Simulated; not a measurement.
# ScAg, a composed functional: a self-consistent calculation at fixed positions

Program: an electronic-structure code (development build), plane waves with its own PAW datasets. The cell is a known structure type with other elements put in, then strained and with its atoms displaced. It was generated, and needn't be a real material.

## Input

Lengths are in Å, energies in eV and positions fractional. Keys for the starting density, mixing and convergence are left out.

```yaml
crystal:
  lattice:
    - [3.389618, 0.021278, -0.005954]
    - [0.021278, 3.373182, -0.005232]
    - [-0.005954, -0.005232, 3.393313]
  atoms:
    - { symbol: Sc, position: [0.514438, 0.485218, 0.484012] }
    - { symbol: Ag, position: [0.018645, 0.001915, 0.007832] }
kpoints:
  mp_grid: { grid: [5, 5, 5], shift: [0.5, 0.5, 0.0] }
magnetization:
  spin_polarized: false
scf:
  occupations: { method: fermi_dirac, width: 0.1455 }
  lower_state_search: "off"
hamiltonian:
  pseudopotentials: { kind: paw }
  xc: { exchange: { slater: 0.52, b88: 0.48 }, correlation: vwn5 }
basis:
  ecutwfc: 420
```

## Result

- Free energy: -9681.8805 eV per cell, -4840.9402 eV per atom (its zero depends on the PAW datasets)
- Energy extrapolated to zero smearing: -9681.8060 eV per cell
- Valence electrons: 30
- k-points at the start of the run: 63
- Spin: not polarised

Electrons near each atom are the smooth valence density's integral over a sphere (radii in Å: Sc 1.40, Ag 1.40). The spheres may overlap, only waves up to 11 Å⁻¹ are summed, and the values aren't ionic charges.

| Atom | Electrons |
|---|---|
| Sc 1 | 9.53 |
| Ag 2 | 18.24 |

Long-wave Fourier components of the smooth valence density, as its integral over the cell times exp(-iG·r), in electrons:

| h k l | d, Å | Re | Im |
|---|---|---|---|
| 0 0 1 | 3.393 | 6.80 | -1.39 |
| 1 0 0 | 3.389 | 6.71 | -0.98 |
| 0 1 0 | 3.373 | 6.80 | -0.81 |
| 1 1 0 | 2.406 | 15.4 | -1.33 |
| 1 0 -1 | 2.402 | 15.3 | -1.67 |
| 0 1 -1 | 2.396 | 15.4 | 0.35 |
| 1 0 1 | 2.394 | 15.2 | -1.66 |
| 0 1 1 | 2.389 | 15.2 | 0.34 |
| 1 -1 0 | 2.376 | 15.1 | -1.99 |
| 1 1 -1 | 1.967 | 4.01 | -0.25 |
| 1 1 1 | 1.958 | 3.89 | -1.83 |
| 1 -1 -1 | 1.946 | 4.10 | 0.67 |
| 1 -1 1 | 1.946 | 3.88 | -0.89 |
| 0 0 2 | 1.697 | 9.43 | -0.01 |

This state isn't known to be the ground state.
